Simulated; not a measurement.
# Y4S8Cu4, a composed functional: a self-consistent calculation at fixed positions

Program: an electronic-structure code (development build), plane waves with its own PAW datasets. The cell is a known structure type with other elements put in, at an estimated volume. It was generated, and needn't be a real material.

## Input

Lengths are in Å, energies in eV and positions fractional. Keys for the starting density, mixing and convergence are left out.

```yaml
crystal:
  lattice:
    - [6.51918036, 0.0, 0.0]
    - [0.0, 7.20058803, 0.0]
    - [-1.03608962, 0.0, 6.74252378]
  atoms:
    - { symbol: "Y", position: [0.80688, 0.05472, 0.19758] }
    - { symbol: "Y", position: [0.19312, 0.55472, 0.30242] }
    - { symbol: "Y", position: [0.19312, 0.94528, 0.80242] }
    - { symbol: "Y", position: [0.80688, 0.44528, 0.69758] }
    - { symbol: S, position: [0.4147, 0.6184, 0.7194] }
    - { symbol: S, position: [0.5853, 0.1184, 0.7806] }
    - { symbol: S, position: [0.5853, 0.3816, 0.2806] }
    - { symbol: S, position: [0.4147, 0.8816, 0.2194] }
    - { symbol: Cu, position: [0.4112, 0.15223, 0.4342] }
    - { symbol: Cu, position: [0.5888, 0.65223, 0.0658] }
    - { symbol: Cu, position: [0.5888, 0.84777, 0.5658] }
    - { symbol: Cu, position: [0.4112, 0.34777, 0.9342] }
    - { symbol: S, position: [0.0873, 0.2281, 0.5015] }
    - { symbol: S, position: [0.9127, 0.7281, 0.9985] }
    - { symbol: S, position: [0.9127, 0.7719, 0.4985] }
    - { symbol: S, position: [0.0873, 0.2719, 0.0015] }
kpoints:
  mp_grid: { grid: [3, 3, 3], shift: [0.0, 0.0, 0.5] }
magnetization:
  spin_polarized: false
scf:
  occupations: { method: fermi_dirac }
  lower_state_search: "off"
hamiltonian:
  pseudopotentials: { kind: paw }
  xc: { exchange: { pbe: 0.49, slater: 0.51 }, correlation: lyp }
total_charge: -2
basis:
  ecutwfc: 420
```

## Result

- Free energy: -48409.4921 eV per cell, -3025.5933 eV per atom (its zero depends on the PAW datasets)
- Energy extrapolated to zero smearing: -48409.3683 eV per cell
- Valence electrons: 170
- k-points at the start of the run: 10
- Spin: not polarised

Electrons near each atom are the smooth valence density's integral over a sphere (radii in Å: Y 1.40, S 1.32, Cu 1.40). The spheres may overlap, only waves up to 11 Å⁻¹ are summed, and the values aren't ionic charges.

| Atom | Electrons |
|---|---|
| Y 1 | 8.86 |
| Y 2 | 8.86 |
| Y 3 | 8.86 |
| Y 4 | 8.86 |
| S 5 | 5.47 |
| S 6 | 5.47 |
| S 7 | 5.47 |
| S 8 | 5.47 |
| Cu 9 | 18.75 |
| Cu 10 | 18.75 |
| Cu 11 | 18.75 |
| Cu 12 | 18.75 |
| S 13 | 5.46 |
| S 14 | 5.46 |
| S 15 | 5.46 |
| S 16 | 5.46 |

Long-wave Fourier components of the smooth valence density, as its integral over the cell times exp(-iG·r), in electrons:

| h k l | d, Å | Re | Im |
|---|---|---|---|
| 1 0 0 | 6.444 | -47.8 | 0.00 |
| 0 1 1 | 4.922 | -26.3 | 0.00 |
| 0 1 -1 | 4.922 | -26.3 | 0.00 |
| 1 1 0 | 4.802 | -22.5 | 0.00 |
| 1 -1 0 | 4.802 | 22.5 | 0.00 |
| 1 1 -1 | 4.139 | 18.8 | 0.00 |
| 1 -1 -1 | 4.139 | 18.8 | 0.00 |
| 1 1 1 | 3.717 | 36.2 | 0.00 |
| 1 -1 1 | 3.717 | 36.2 | 0.00 |
| 0 2 0 | 3.600 | -13.9 | 0.00 |
| 0 0 2 | 3.371 | 23.7 | 0.00 |
| 2 0 0 | 3.222 | 20.5 | 0.00 |
| 1 0 -2 | 3.193 | -54.7 | 0.00 |
| 0 2 1 | 3.176 | -24.5 | 0.00 |

This state isn't known to be the ground state.
